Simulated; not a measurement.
# NaBa2ReO6, r2SCAN with spin-orbit coupling: a self-consistent calculation at fixed positions

Program: an electronic-structure code (development build), plane waves with its own PAW datasets. The cell is strained, with displaced atoms. It was generated, and needn't be a real material.

## Input

Lengths are in Å, energies in eV and positions fractional. Keys for the starting density, mixing and convergence are left out.

```yaml
crystal:
  lattice:
    - [-0.027321, 4.042869, 4.083458]
    - [4.051268, -0.051816, 4.107953]
    - [3.884232, 3.900328, 0.11522]
  atoms:
    - { symbol: Na, position: [0.517832, 0.494181, 0.496123] }
    - { symbol: Ba, position: [0.24328, 0.25223, 0.252776] }
    - { symbol: Ba, position: [0.754834, 0.73708, 0.742179] }
    - { symbol: Re, position: [0.998789, 0.00593, 0.005042] }
    - { symbol: O, position: [0.781376, 0.219691, 0.233247] }
    - { symbol: O, position: [0.219069, 0.762924, 0.222825] }
    - { symbol: O, position: [0.229659, 0.775244, 0.770262] }
    - { symbol: O, position: [0.764384, 0.233941, 0.776069] }
    - { symbol: O, position: [0.224445, 0.215552, 0.7926] }
    - { symbol: O, position: [0.787098, 0.766488, 0.223251] }
kpoints:
  mp_grid: { grid: [4, 4, 4], shift: [0.5, 0.0, 0.0] }
magnetization:
  noncollinear: true
  spin_orbit: true
scf:
  occupations: { method: gaussian, width: 0.0123 }
hamiltonian:
  pseudopotentials: { kind: paw_fr }
  xc: r2scan
basis:
  ecutwfc: 500
```

## Result

- Free energy: -27666.6518 eV per cell, -2766.6652 eV per atom (its zero depends on the PAW datasets)
- Energy extrapolated to zero smearing: -27666.6518 eV per cell
- Valence electrons: 80
- k-points at the start of the run: 32
- Spin: spinor wavefunctions, with every site's spin moment under 0.01 μB

Electrons near each atom are the smooth valence density's integral over a sphere (radii in Å: Na 1.40, Ba 1.40, Re 1.40, O 0.95). The spheres may overlap, only waves up to 11 Å⁻¹ are summed, and the values aren't ionic charges.

| Atom | Electrons |
|---|---|
| Na 1 | 8.87 |
| Ba 2 | 7.41 |
| Ba 3 | 7.41 |
| Re 4 | 16.21 |
| O 5 | 5.90 |
| O 6 | 5.90 |
| O 7 | 5.83 |
| O 8 | 5.83 |
| O 9 | 5.90 |
| O 10 | 5.86 |

Long-wave Fourier components of the smooth valence density, as the integral over the cell of the density times exp(-iG·r), in electrons:

| h k l | d, Å | Re | Im |
|---|---|---|---|
| 0 1 0 | 4.718 | 7.37 | -0.51 |
| 1 0 0 | 4.680 | 9.22 | 0.90 |
| 1 1 1 | 4.635 | 9.03 | -0.06 |
| 0 0 1 | 4.461 | 8.04 | -0.61 |
| 1 1 0 | 4.035 | 18.1 | -1.03 |
| 1 0 1 | 3.993 | 17.9 | -3.04 |
| 0 1 1 | 3.976 | 17.9 | -0.60 |
| 1 -1 0 | 2.890 | 12.3 | -1.58 |
| 1 2 1 | 2.884 | 12.3 | 0.27 |
| 2 1 1 | 2.873 | 12.6 | -2.09 |
| 0 1 -1 | 2.805 | 12.1 | -0.54 |
| 1 0 -1 | 2.783 | 12.0 | -0.13 |
| 1 1 2 | 2.751 | 11.7 | -1.34 |
| 2 2 1 | 2.457 | -0.61 | 0.38 |

This state isn't known to be the ground state.
